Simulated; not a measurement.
# O, a composed functional: a self-consistent calculation at fixed positions

Program: an electronic-structure code (development build), plane waves with its own PAW datasets. The system is an isolated atom, molecule or cluster in a periodic box.

## Input

Lengths are in Å, energies in eV and positions fractional. Keys for the starting density, mixing and convergence are left out.

```yaml
crystal:
  lattice:
    - [9.964127, 0.0, 0.0]
    - [0.0, 8.616642, 0.0]
    - [0.0, 0.0, 11.276816]
  atoms:
    - { symbol: O, position: [0.944777, 0.829807, 0.235537] }
kpoints:
  mp_grid: { grid: [1, 1, 1], shift: [0.0, 0.0, 0.0] }
magnetization:
  spin_polarized: false
scf:
  occupations: { method: fermi_dirac }
  lower_state_search: "off"
hamiltonian:
  pseudopotentials: { kind: paw }
  xc:
    exchange: { pbe: { weight: 1.0, kappa: 0.779, mu: 0.2311 } }
    correlation: pbe
basis:
  ecutwfc: 420
```

## Result

- Free energy: -561.0951 eV per cell, -561.0951 eV per atom (its zero depends on the PAW datasets)
- Energy extrapolated to zero smearing: -560.9041 eV per cell
- Valence electrons: 6
- k-points at the start of the run: 1
- Spin: not polarised

Electrons near each atom are the smooth valence density's integral over a sphere (radii in Å: O 0.95). The spheres may overlap, only waves up to 11 Å⁻¹ are summed, and the values aren't ionic charges.

| Atom | Electrons |
|---|---|
| O 1 | 5.00 |

Long-wave Fourier components of the smooth valence density, as its integral over the cell times exp(-iG·r), in electrons:

| h k l | d, Å | Re | Im |
|---|---|---|---|
| 0 0 1 | 11.277 | 0.53 | -5.81 |
| 1 0 0 | 9.964 | 5.44 | 1.97 |
| 0 1 0 | 8.617 | 2.75 | 5.02 |
| 1 0 1 | 7.467 | 2.39 | -5.10 |
| 1 0 -1 | 7.467 | -1.43 | 5.45 |
| 0 1 1 | 6.847 | 5.10 | -2.22 |
| 0 1 -1 | 6.847 | -4.62 | 3.11 |
| 1 1 0 | 6.518 | 0.85 | 5.46 |
| 1 -1 0 | 6.518 | 4.14 | -3.65 |
| 1 1 1 | 5.643 | 5.37 | -0.34 |
| 1 1 -1 | 5.643 | -5.21 | 1.31 |
| 1 -1 1 | 5.643 | -3.17 | -4.34 |
| 1 -1 -1 | 5.643 | 3.91 | 3.69 |
| 0 0 2 | 5.638 | -5.29 | -0.97 |

This state isn't known to be the ground state.
